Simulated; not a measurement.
# Se4As4Nd4, r2SCAN: a self-consistent calculation at fixed positions

Program: an electronic-structure code (development build), plane waves with its own PAW datasets. The cell is strained, with displaced atoms. It was generated, and needn't be a real material.

## Input

Lengths are in Å, energies in eV and positions fractional. Keys for the starting density, mixing and convergence are left out.

```yaml
crystal:
  lattice:
    - [4.174356, -0.101905, 0.053125]
    - [-0.101917, 3.994384, -0.078789]
    - [0.232267, -0.344431, 17.299067]
  atoms:
    - { symbol: Se, position: [0.233386, 0.749434, 0.183442] }
    - { symbol: Se, position: [0.249834, 0.757057, 0.689688] }
    - { symbol: Se, position: [0.759848, 0.251195, 0.815636] }
    - { symbol: Se, position: [0.761764, 0.251272, 0.311311] }
    - { symbol: As, position: [0.242051, 0.291592, 0.00099] }
    - { symbol: As, position: [0.256767, 0.229116, 0.504961] }
    - { symbol: As, position: [0.785206, 0.743259, 0.001243] }
    - { symbol: As, position: [0.74577, 0.748067, 0.495864] }
    - { symbol: Nd, position: [0.282449, 0.742058, 0.359453] }
    - { symbol: Nd, position: [0.257377, 0.74668, 0.859941] }
    - { symbol: Nd, position: [0.769517, 0.264631, 0.638342] }
    - { symbol: Nd, position: [0.734666, 0.267837, 0.140333] }
kpoints:
  mp_grid: { grid: [4, 5, 1], shift: [0.0, 0.0, 0.0] }
magnetization:
  spin_polarized: false
scf:
  occupations: { method: fermi_dirac }
  lower_state_search: standard
hamiltonian:
  pseudopotentials: { kind: paw }
  xc: r2scan
basis:
  ecutwfc: 500
```

## Result

- Free energy: -70759.7308 eV per cell, -5896.6442 eV per atom (its zero depends on the PAW datasets)
- Energy extrapolated to zero smearing: -70759.0358 eV per cell
- Valence electrons: 180
- k-points at the start of the run: 11
- Spin: not polarised

Electrons near each atom are the smooth valence density's integral over a sphere (radii in Å: Se 1.40, As 1.40, Nd 1.40). The spheres may overlap, only waves up to 11 Å⁻¹ are summed, and the values aren't ionic charges.

| Atom | Electrons |
|---|---|
| Se 1 | 15.15 |
| Se 2 | 15.14 |
| Se 3 | 15.15 |
| Se 4 | 15.16 |
| As 5 | 13.95 |
| As 6 | 13.94 |
| As 7 | 13.96 |
| As 8 | 13.93 |
| Nd 9 | 11.46 |
| Nd 10 | 11.47 |
| Nd 11 | 11.47 |
| Nd 12 | 11.48 |

Long-wave Fourier components of the smooth valence density, as its integral over the cell times exp(-iG·r), in electrons:

| h k l | d, Å | Re | Im |
|---|---|---|---|
| 0 0 1 | 17.285 | 0.88 | -0.19 |
| 0 0 2 | 8.643 | 4.95 | -0.58 |
| 0 0 3 | 5.762 | -1.14 | -0.39 |
| 0 0 4 | 4.321 | 12.5 | -1.39 |
| 1 0 0 | 4.169 | 3.53 | -0.17 |
| 1 0 1 | 4.076 | 5.48 | 0.60 |
| 1 0 -1 | 4.031 | 2.84 | -1.75 |
| 0 1 0 | 3.988 | -4.22 | 0.55 |
| 0 1 -1 | 3.920 | -5.39 | -0.42 |
| 0 1 1 | 3.854 | -4.72 | 1.50 |
| 1 0 2 | 3.792 | -3.82 | -2.14 |
| 1 0 -2 | 3.720 | 5.30 | 1.97 |
| 0 1 -2 | 3.676 | -4.05 | -0.27 |
| 0 1 2 | 3.569 | 0.73 | 0.77 |

This state isn't known to be the ground state.
